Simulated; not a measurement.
# Rh2O3Pr, PBE: a self-consistent calculation at fixed positions

Program: an electronic-structure code (development build), plane waves with its own PAW datasets. The cell is a known structure type with other elements put in, at an estimated volume. It was generated, and needn't be a real material.

## Input

Lengths are in Å, energies in eV and positions fractional. Keys for the starting density, mixing and convergence are left out.

```yaml
crystal:
  lattice:
    - [0.0, 4.529507, 0.0]
    - [4.869092, -2.264753, 0.0]
    - [0.0, 0.0, -3.554437]
  atoms:
    - { symbol: Rh, position: [0.6595, 0.319, 0.5] }
    - { symbol: Rh, position: [0.3405, 0.681, 0.5] }
    - { symbol: O, position: [0.5, 0.0, 0.0] }
    - { symbol: O, position: [0.8569, 0.7138, 0.5] }
    - { symbol: O, position: [0.1431, 0.2862, 0.5] }
    - { symbol: Pr, position: [0.0, 0.0, 0.0] }
kpoints:
  mp_grid: { grid: [5, 4, 5], shift: [0.0, 0.0, 0.5] }
magnetization:
  spin_polarized: false
scf:
  occupations: { method: gaussian, width: 0.0129 }
  lower_state_search: "off"
hamiltonian:
  pseudopotentials: { kind: paw }
  xc: pbe
total_charge: -1
basis:
  ecutwfc: 420
```

## Result

- Free energy: -21425.5710 eV per cell, -3570.9285 eV per atom (its zero depends on the PAW datasets)
- Energy extrapolated to zero smearing: -21425.5701 eV per cell
- Valence electrons: 66
- k-points at the start of the run: 33
- Spin: not polarised

Electrons near each atom are the smooth valence density's integral over a sphere (radii in Å: Rh 1.40, O 0.95, Pr 1.40). The spheres may overlap, only waves up to 11 Å⁻¹ are summed, and the values aren't ionic charges.

| Atom | Electrons |
|---|---|
| Rh 1 | 16.50 |
| Rh 2 | 16.50 |
| O 3 | 5.67 |
| O 4 | 5.79 |
| O 5 | 5.79 |
| Pr 6 | 10.91 |

Long-wave Fourier components of the smooth valence density, as its integral over the cell times exp(-iG·r), in electrons:

| h k l | d, Å | Re | Im |
|---|---|---|---|
| 0 1 0 | 4.869 | 0.23 | 0.00 |
| 1 0 0 | 4.107 | -4.89 | 0.00 |
| 1 -1 0 | 4.107 | -4.89 | 0.00 |
| 0 0 1 | 3.554 | -22.0 | 0.00 |
| 0 1 1 | 2.871 | 20.2 | 0.00 |
| 0 1 -1 | 2.871 | 20.2 | 0.00 |
| 1 0 1 | 2.688 | 5.96 | 0.00 |
| 1 0 -1 | 2.688 | 5.96 | 0.00 |
| 1 -1 1 | 2.688 | 5.96 | 0.00 |
| 1 -1 -1 | 2.688 | 5.96 | 0.00 |
| 1 1 0 | 2.639 | 12.4 | 0.00 |
| 1 -2 0 | 2.639 | 12.4 | 0.00 |
| 0 2 0 | 2.434 | -10.5 | 0.00 |
| 2 -1 0 | 2.265 | 30.1 | 0.00 |

This state isn't known to be the ground state.
